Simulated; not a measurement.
# Na2SnMg, PBE0 with spin-orbit coupling: a self-consistent calculation at fixed positions

Program: an electronic-structure code (development build), plane waves with its own PAW datasets. The cell is a known structure type with other elements put in, at an estimated volume. It was generated, and needn't be a real material.

## Input

Lengths are in Å, energies in eV and positions fractional. Keys for the starting density, mixing and convergence are left out.

```yaml
crystal:
  lattice:
    - [0.0, 3.705223, 3.705223]
    - [3.705223, 0.0, 3.705223]
    - [3.705223, 3.705223, 0.0]
  atoms:
    - { symbol: Na, position: [0.25, 0.25, 0.25] }
    - { symbol: Na, position: [0.75, 0.75, 0.75] }
    - { symbol: Sn, position: [0.0, 0.0, 0.0] }
    - { symbol: Mg, position: [0.5, 0.5, 0.5] }
kpoints:
  mp_grid: { grid: [3, 3, 3], shift: [0, 0, 0] }
magnetization:
  noncollinear: true
  spin_orbit: true
scf:
  occupations: { method: gaussian, width: 0.036 }
hamiltonian:
  pseudopotentials: { kind: paw_fr }
  xc: pbe0
basis:
  ecutwfc: 420
```

## Result

The hybrid ran on the mesh above. Its free energy and density were then corrected to a 4×4×4 mesh, by adding the change that a PBE run showed between the two meshes.

- Free energy: -10923.0655 eV per cell, -2730.7664 eV per atom (its zero depends on the PAW datasets)
- Valence electrons: 42
- k-points at the start of the run: 4
- Spin: spinor wavefunctions, with every site's spin moment under 0.01 μB

Electrons near each atom are the smooth valence density's integral over a sphere (radii in Å: Na 1.40, Sn 1.40, Mg 1.40). The spheres may overlap, only waves up to 11 Å⁻¹ are summed, and the values aren't ionic charges.

| Atom | Electrons |
|---|---|
| Na 1 | 8.34 |
| Na 2 | 8.34 |
| Sn 3 | 12.20 |
| Mg 4 | 8.70 |

Long-wave Fourier components of the smooth valence density, as the integral over the cell of the density times exp(-iG·r), in electrons:

| h k l | d, Å | Re | Im |
|---|---|---|---|
| 0 0 1 | 4.278 | 2.44 | 0.00 |
| 0 1 0 | 4.278 | 2.44 | 0.00 |
| 1 0 0 | 4.278 | 2.44 | 0.00 |
| 1 1 1 | 4.278 | 2.44 | 0.00 |
| 0 1 1 | 3.705 | 2.88 | 0.00 |
| 1 0 1 | 3.705 | 2.88 | 0.00 |
| 1 1 0 | 3.705 | 2.88 | 0.00 |
| 0 1 -1 | 2.620 | 26.2 | 0.00 |
| 1 0 -1 | 2.620 | 26.2 | 0.00 |
| 1 1 2 | 2.620 | 26.2 | 0.00 |
| 1 2 1 | 2.620 | 26.2 | 0.00 |
| 1 -1 0 | 2.620 | 26.2 | 0.00 |
| 2 1 1 | 2.620 | 26.2 | 0.00 |
| 0 1 2 | 2.234 | -0.19 | 0.00 |

A later search on this cell and these settings reached a state 13 meV per atom lower, so the state above isn't the ground state.
